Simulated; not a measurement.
# O2N4Sn8C2, PBE: a self-consistent calculation at fixed positions

Program: an electronic-structure code (development build), plane waves with its own PAW datasets. The cell is disordered. It was generated, and needn't be a real material.

## Input

Lengths are in Å, energies in eV and positions fractional. Keys for the starting density, mixing and convergence are left out.

```yaml
crystal:
  lattice:
    - [8.253969, 0.917057, 1.65684]
    - [-0.817935, 6.251353, -0.304796]
    - [-0.659225, -0.585605, 6.638981]
  atoms:
    - { symbol: O, position: [0.99596, 0.519301, 0.099791] }
    - { symbol: O, position: [0.82897, 0.340361, 0.909679] }
    - { symbol: "N", position: [0.740233, 0.829807, 0.311077] }
    - { symbol: "N", position: [0.631443, 0.143842, 0.692539] }
    - { symbol: "N", position: [0.317529, 0.055069, 0.053696] }
    - { symbol: "N", position: [0.24446, 0.035118, 0.387583] }
    - { symbol: Sn, position: [0.959104, 0.022421, 0.640561] }
    - { symbol: Sn, position: [0.551598, 0.177975, 0.306625] }
    - { symbol: Sn, position: [0.853454, 0.453579, 0.470708] }
    - { symbol: Sn, position: [0.389077, 0.840902, 0.673813] }
    - { symbol: Sn, position: [0.706467, 0.729573, 0.883654] }
    - { symbol: Sn, position: [0.415062, 0.625741, 0.204848] }
    - { symbol: Sn, position: [0.318206, 0.354924, 0.785106] }
    - { symbol: Sn, position: [0.99414, 0.057987, 0.151356] }
    - { symbol: C, position: [0.095677, 0.721765, 0.859689] }
    - { symbol: C, position: [0.106333, 0.71617, 0.35726] }
kpoints:
  mp_grid: { grid: [2, 3, 3], shift: [0.5, 0.0, 0.5] }
magnetization:
  spin_polarized: false
scf:
  occupations: { method: fermi_dirac }
  lower_state_search: "off"
hamiltonian:
  pseudopotentials: { kind: paw }
  xc: pbe
basis:
  ecutwfc: 420
```

## Result

- Free energy: -51336.1370 eV per cell, -3208.5086 eV per atom (its zero depends on the PAW datasets)
- Energy extrapolated to zero smearing: -51335.9495 eV per cell
- Valence electrons: 152
- k-points at the start of the run: 9
- Spin: not polarised

Electrons near each atom are the smooth valence density's integral over a sphere (radii in Å: O 0.95, N 1.02, Sn 1.40, C 1.06). The spheres may overlap, only waves up to 11 Å⁻¹ are summed, and the values aren't ionic charges.

| Atom | Electrons |
|---|---|
| O 1 | 5.25 |
| O 2 | 5.28 |
| N 3 | 4.27 |
| N 4 | 4.26 |
| N 5 | 4.29 |
| N 6 | 4.29 |
| Sn 7 | 11.95 |
| Sn 8 | 11.92 |
| Sn 9 | 11.92 |
| Sn 10 | 11.97 |
| Sn 11 | 11.93 |
| Sn 12 | 11.96 |
| Sn 13 | 11.93 |
| Sn 14 | 11.90 |
| C 15 | 3.01 |
| C 16 | 3.05 |

Long-wave Fourier components of the smooth valence density, as its integral over the cell times exp(-iG·r), in electrons:

| h k l | d, Å | Re | Im |
|---|---|---|---|
| 1 0 0 | 8.434 | 0.40 | 4.00 |
| 0 0 1 | 6.623 | -0.37 | 0.16 |
| 0 1 0 | 6.264 | 9.86 | 1.47 |
| 1 0 1 | 5.440 | 1.68 | -3.87 |
| 1 -1 0 | 5.072 | 2.04 | 0.26 |
| 1 0 -1 | 5.005 | -0.21 | -2.23 |
| 1 1 0 | 4.986 | 5.78 | -9.52 |
| 0 1 -1 | 4.850 | -4.76 | 4.26 |
| 1 -1 1 | 4.351 | 9.92 | 14.6 |
| 0 1 1 | 4.301 | -9.81 | 5.51 |
| 2 0 0 | 4.217 | 8.57 | 27.9 |
| 1 1 -1 | 4.072 | -7.06 | 8.13 |
| 1 1 1 | 3.901 | -4.13 | -6.27 |
| 1 -1 -1 | 3.766 | 19.8 | 2.46 |

This state isn't known to be the ground state.
